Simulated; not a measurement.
# O2TbK, PBE: a self-consistent calculation at fixed positions

Program: an electronic-structure code (development build), plane waves with its own PAW datasets. The cell is a known structure type with other elements put in, then strained and with its atoms displaced. It was generated, and needn't be a real material.

## Input

Lengths are in Å, energies in eV and positions fractional. Keys for the starting density, mixing and convergence are left out.

```yaml
crystal:
  lattice:
    - [3.378187, 0.009141, 0.006152]
    - [-1.681177, 2.917472, -0.001015]
    - [-1.674923, 0.973905, 6.312891]
  atoms:
    - { symbol: O, position: [0.312934, 0.815497, 0.648873] }
    - { symbol: O, position: [0.806785, 0.21059, 0.331304] }
    - { symbol: Tb, position: [0.49984, 0.451088, 0.491192] }
    - { symbol: K, position: [0.986763, 0.056153, 0.004661] }
kpoints:
  mp_grid: { grid: [6, 6, 3], shift: [0.0, 0.5, 0.0] }
magnetization:
  spin_polarized: false
scf:
  occupations: { method: fermi_dirac }
  lower_state_search: "off"
hamiltonian:
  pseudopotentials: { kind: paw }
  xc: pbe
basis:
  ecutwfc: 420
```

## Result

- Free energy: -12615.4889 eV per cell, -3153.8722 eV per atom (its zero depends on the PAW datasets)
- Energy extrapolated to zero smearing: -12615.1698 eV per cell
- Valence electrons: 40
- k-points at the start of the run: 54
- Spin: not polarised

Electrons near each atom are the smooth valence density's integral over a sphere (radii in Å: O 0.95, Tb 1.40, K 1.40). The spheres may overlap, only waves up to 11 Å⁻¹ are summed, and the values aren't ionic charges.

| Atom | Electrons |
|---|---|
| O 1 | 5.75 |
| O 2 | 5.73 |
| Tb 3 | 17.50 |
| K 4 | 7.90 |

Long-wave Fourier components of the smooth valence density, as its integral over the cell times exp(-iG·r), in electrons:

| h k l | d, Å | Re | Im |
|---|---|---|---|
| 0 0 1 | 6.315 | -15.3 | -1.54 |
| 0 0 2 | 3.158 | 13.3 | 0.55 |
| 1 0 0 | 2.899 | -6.61 | 0.48 |
| 0 1 0 | 2.887 | -3.31 | -5.34 |
| 1 -1 -1 | 2.883 | -4.03 | 5.37 |
| 1 0 -1 | 2.797 | 9.17 | 3.00 |
| 0 1 1 | 2.793 | 6.25 | 2.30 |
| 1 -1 0 | 2.791 | 6.85 | 1.09 |
| 1 0 1 | 2.497 | 20.5 | -1.31 |
| 0 1 -1 | 2.485 | 18.4 | 0.41 |
| 1 -1 -2 | 2.482 | 17.6 | -4.21 |
| 0 1 2 | 2.316 | 0.30 | -5.01 |
| 1 -1 1 | 2.315 | -0.01 | 2.49 |
| 1 0 -2 | 2.314 | 0.42 | -1.66 |

This state isn't known to be the ground state.
